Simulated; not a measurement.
# Zn15S16, r2SCAN: a self-consistent calculation at fixed positions

Program: an electronic-structure code (development build), plane waves with its own PAW datasets. The cell is a crystal's, with a point defect. It was generated, and needn't be a real material.

## Input

Lengths are in Å, energies in eV and positions fractional. Keys for the starting density, mixing and convergence are left out.

```yaml
crystal:
  lattice:
    - [-5.37708666, 5.37708666, 5.37708666]
    - [5.37708666, -5.37708666, 5.37708666]
    - [5.37708666, 5.37708666, -5.37708666]
  atoms:
    - { symbol: Zn, position: [0.0, 0.25, 0.75] }
    - { symbol: Zn, position: [0.0, 0.5, 0.5] }
    - { symbol: Zn, position: [0.0, 0.75, 0.25] }
    - { symbol: Zn, position: [0.25, 0.0, 0.75] }
    - { symbol: Zn, position: [0.25, 0.25, 0.5] }
    - { symbol: Zn, position: [0.25, 0.5, 0.25] }
    - { symbol: Zn, position: [0.25, 0.75, 0.0] }
    - { symbol: Zn, position: [0.5, 0.0, 0.5] }
    - { symbol: Zn, position: [0.5, 0.25, 0.25] }
    - { symbol: Zn, position: [0.5, 0.5, 0.0] }
    - { symbol: Zn, position: [0.5, 0.75, 0.75] }
    - { symbol: Zn, position: [0.75, 0.0, 0.25] }
    - { symbol: Zn, position: [0.75, 0.25, 0.0] }
    - { symbol: Zn, position: [0.75, 0.5, 0.75] }
    - { symbol: Zn, position: [0.75, 0.75, 0.5] }
    - { symbol: S, position: [0.25, 0.25, 0.25], spin: 0.25 }
    - { symbol: S, position: [0.25, 0.5, 0.0] }
    - { symbol: S, position: [0.25, 0.75, 0.75] }
    - { symbol: S, position: [0.25, 0.0, 0.5] }
    - { symbol: S, position: [0.5, 0.25, 0.0] }
    - { symbol: S, position: [0.5, 0.5, 0.75] }
    - { symbol: S, position: [0.5, 0.75, 0.5] }
    - { symbol: S, position: [0.5, 0.0, 0.25] }
    - { symbol: S, position: [0.75, 0.25, 0.75] }
    - { symbol: S, position: [0.75, 0.5, 0.5] }
    - { symbol: S, position: [0.75, 0.75, 0.25] }
    - { symbol: S, position: [0.75, 0.0, 0.0], spin: 0.25 }
    - { symbol: S, position: [0.0, 0.25, 0.5] }
    - { symbol: S, position: [0.0, 0.5, 0.25] }
    - { symbol: S, position: [0.0, 0.75, 0.0], spin: 0.25 }
    - { symbol: S, position: [0.0, 0.0, 0.75], spin: 0.25 }
kpoints:
  mp_grid: { grid: [3, 3, 3], shift: [0.5, 0.5, 0.5] }
magnetization:
  spin_polarized: true
scf:
  occupations: { method: gaussian, width: 0.0109 }
hamiltonian:
  pseudopotentials: { kind: paw }
  xc: r2scan
basis:
  ecutwfc: 500
total_charge: -1
```

## Result

- Free energy: -64399.5262 eV per cell, -2077.4041 eV per atom (its zero depends on the PAW datasets)
- Energy extrapolated to zero smearing: -64399.5259 eV per cell
- Valence electrons: 277
- k-points at the start of the run: 4
- Spin: collinear

Electrons near each atom are the smooth valence density's integral over a sphere (radii in Å: Zn 1.40, S 1.32). The spheres may overlap, only waves up to 11 Å⁻¹ are summed, and the values aren't ionic charges. The spin moments are the program's own, from other spheres that don't overlap.

| Atom | Electrons | Spin moment, μB |
|---|---|---|
| Zn 1 | 11.51 | 0.01 |
| Zn 2 | 11.53 | 0.00 |
| Zn 3 | 11.51 | 0.01 |
| Zn 4 | 11.51 | 0.01 |
| Zn 5 | 11.51 | 0.01 |
| Zn 6 | 11.51 | 0.01 |
| Zn 7 | 11.51 | 0.01 |
| Zn 8 | 11.53 | 0.00 |
| Zn 9 | 11.51 | 0.01 |
| Zn 10 | 11.53 | 0.00 |
| Zn 11 | 11.51 | 0.01 |
| Zn 12 | 11.51 | 0.01 |
| Zn 13 | 11.51 | 0.01 |
| Zn 14 | 11.51 | 0.01 |
| Zn 15 | 11.51 | 0.01 |
| S 16 | 5.37 | 0.11 |
| S 17 | 5.50 | 0.02 |
| S 18 | 5.50 | 0.02 |
| S 19 | 5.50 | 0.02 |
| S 20 | 5.50 | 0.02 |
| S 21 | 5.50 | 0.02 |
| S 22 | 5.50 | 0.02 |
| S 23 | 5.50 | 0.02 |
| S 24 | 5.50 | 0.02 |
| S 25 | 5.50 | 0.02 |
| S 26 | 5.50 | 0.02 |
| S 27 | 5.37 | 0.11 |
| S 28 | 5.50 | 0.02 |
| S 29 | 5.50 | 0.02 |
| S 30 | 5.37 | 0.11 |
| S 31 | 5.37 | 0.11 |

Long-wave Fourier components of the smooth valence density, as its integral over the cell times exp(-iG·r), in electrons:

| h k l | d, Å | Re | Im |
|---|---|---|---|
| 0 0 1 | 7.604 | -11.0 | 0.00 |
| 0 1 0 | 7.604 | -11.0 | 0.00 |
| 0 1 -1 | 7.604 | -11.0 | 0.00 |
| 1 0 0 | 7.604 | -11.0 | 0.00 |
| 1 0 -1 | 7.604 | -11.0 | 0.00 |
| 1 -1 0 | 7.604 | -11.0 | 0.00 |
| 1 1 -1 | 5.377 | -10.4 | 0.00 |
| 1 -1 1 | 5.377 | -10.4 | 0.00 |
| 1 -1 -1 | 5.377 | -10.4 | 0.00 |
| 0 1 1 | 4.390 | -9.80 | 0.11 |
| 0 1 -2 | 4.390 | -9.80 | 0.11 |
| 0 2 -1 | 4.390 | -9.80 | -0.11 |
| 1 0 1 | 4.390 | -9.80 | 0.11 |
| 1 0 -2 | 4.390 | -9.80 | 0.11 |

This state isn't known to be the ground state.
